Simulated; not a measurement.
# Y2Ge2K2S8Sn, a composed functional: a self-consistent calculation at fixed positions

Program: an electronic-structure code (development build), plane waves with its own PAW datasets. The cell is a crystal's, with a point defect. It was generated, and needn't be a real material.

## Input

Lengths are in Å, energies in eV and positions fractional. Keys for the starting density, mixing and convergence are left out.

```yaml
crystal:
  lattice:
    - [6.764441, -0.140504, -0.032435]
    - [-0.14516, 6.846059, -0.004231]
    - [-2.852385, 0.053173, 8.565403]
  atoms:
    - { symbol: "Y", position: [0.220823, 0.486006, 0.549303] }
    - { symbol: "Y", position: [0.77383, 0.982073, 0.461085] }
    - { symbol: Ge, position: [0.77529, 0.526958, 0.680287] }
    - { symbol: Ge, position: [0.231891, 0.011921, 0.323112] }
    - { symbol: K, position: [0.262861, 0.498716, 0.062519] }
    - { symbol: K, position: [0.730258, 0.002712, 0.932655] }
    - { symbol: S, position: [0.595095, 0.519287, 0.833254] }
    - { symbol: S, position: [0.400173, 0.018728, 0.165809] }
    - { symbol: S, position: [0.018609, 0.743104, 0.724082] }
    - { symbol: S, position: [0.972693, 0.259197, 0.277825] }
    - { symbol: S, position: [0.972978, 0.257018, 0.698637] }
    - { symbol: S, position: [0.012615, 0.756768, 0.289633] }
    - { symbol: S, position: [0.562848, 0.584721, 0.424196] }
    - { symbol: S, position: [0.438688, 0.091434, 0.573497] }
    - { symbol: Sn, position: [0.205464, 0.974943, 0.933508] }
kpoints:
  mp_grid: { grid: [3, 3, 2], shift: [0.5, 0.0, 0.0] }
magnetization:
  spin_polarized: false
scf:
  occupations: { method: fermi_dirac }
  lower_state_search: "off"
hamiltonian:
  pseudopotentials: { kind: paw }
  xc: { exchange: { rpw86: 0.48, slater: 0.52 }, correlation: vwn5 }
total_charge: -1
basis:
  ecutwfc: 420
```

## Result

- Free energy: -32519.6540 eV per cell, -2167.9769 eV per atom (its zero depends on the PAW datasets)
- Energy extrapolated to zero smearing: -32519.5770 eV per cell
- Valence electrons: 131
- k-points at the start of the run: 10
- Spin: not polarised

Electrons near each atom are the smooth valence density's integral over a sphere (radii in Å: Y 1.40, Ge 1.40, K 1.40, S 1.32, Sn 1.40). The spheres may overlap, only waves up to 11 Å⁻¹ are summed, and the values aren't ionic charges.

| Atom | Electrons |
|---|---|
| Y 1 | 8.71 |
| Y 2 | 8.75 |
| Ge 3 | 13.57 |
| Ge 4 | 13.46 |
| K 5 | 7.82 |
| K 6 | 7.85 |
| S 7 | 5.44 |
| S 8 | 5.83 |
| S 9 | 5.61 |
| S 10 | 5.30 |
| S 11 | 5.41 |
| S 12 | 5.38 |
| S 13 | 5.35 |
| S 14 | 5.34 |
| Sn 15 | 12.72 |

Long-wave Fourier components of the smooth valence density, as its integral over the cell times exp(-iG·r), in electrons:

| h k l | d, Å | Re | Im |
|---|---|---|---|
| 0 0 1 | 8.552 | -12.6 | 6.05 |
| 0 1 0 | 6.842 | 11.7 | 2.93 |
| 1 0 0 | 6.404 | 10.6 | -11.0 |
| 1 0 -1 | 6.159 | 18.9 | -12.4 |
| 0 1 -1 | 5.346 | 12.0 | 21.8 |
| 0 1 1 | 5.338 | 8.30 | -19.0 |
| 1 -1 0 | 4.772 | 4.33 | -13.7 |
| 1 -1 -1 | 4.666 | -7.15 | -2.05 |
| 1 1 0 | 4.584 | -0.95 | -11.9 |
| 1 1 -1 | 4.494 | 6.27 | -0.52 |
| 1 0 1 | 4.483 | -22.4 | -8.23 |
| 0 0 2 | 4.276 | 0.09 | 7.37 |
| 1 0 -2 | 4.238 | -16.2 | -7.82 |
| 1 -1 1 | 3.800 | 2.93 | -1.34 |

This state isn't known to be the ground state.
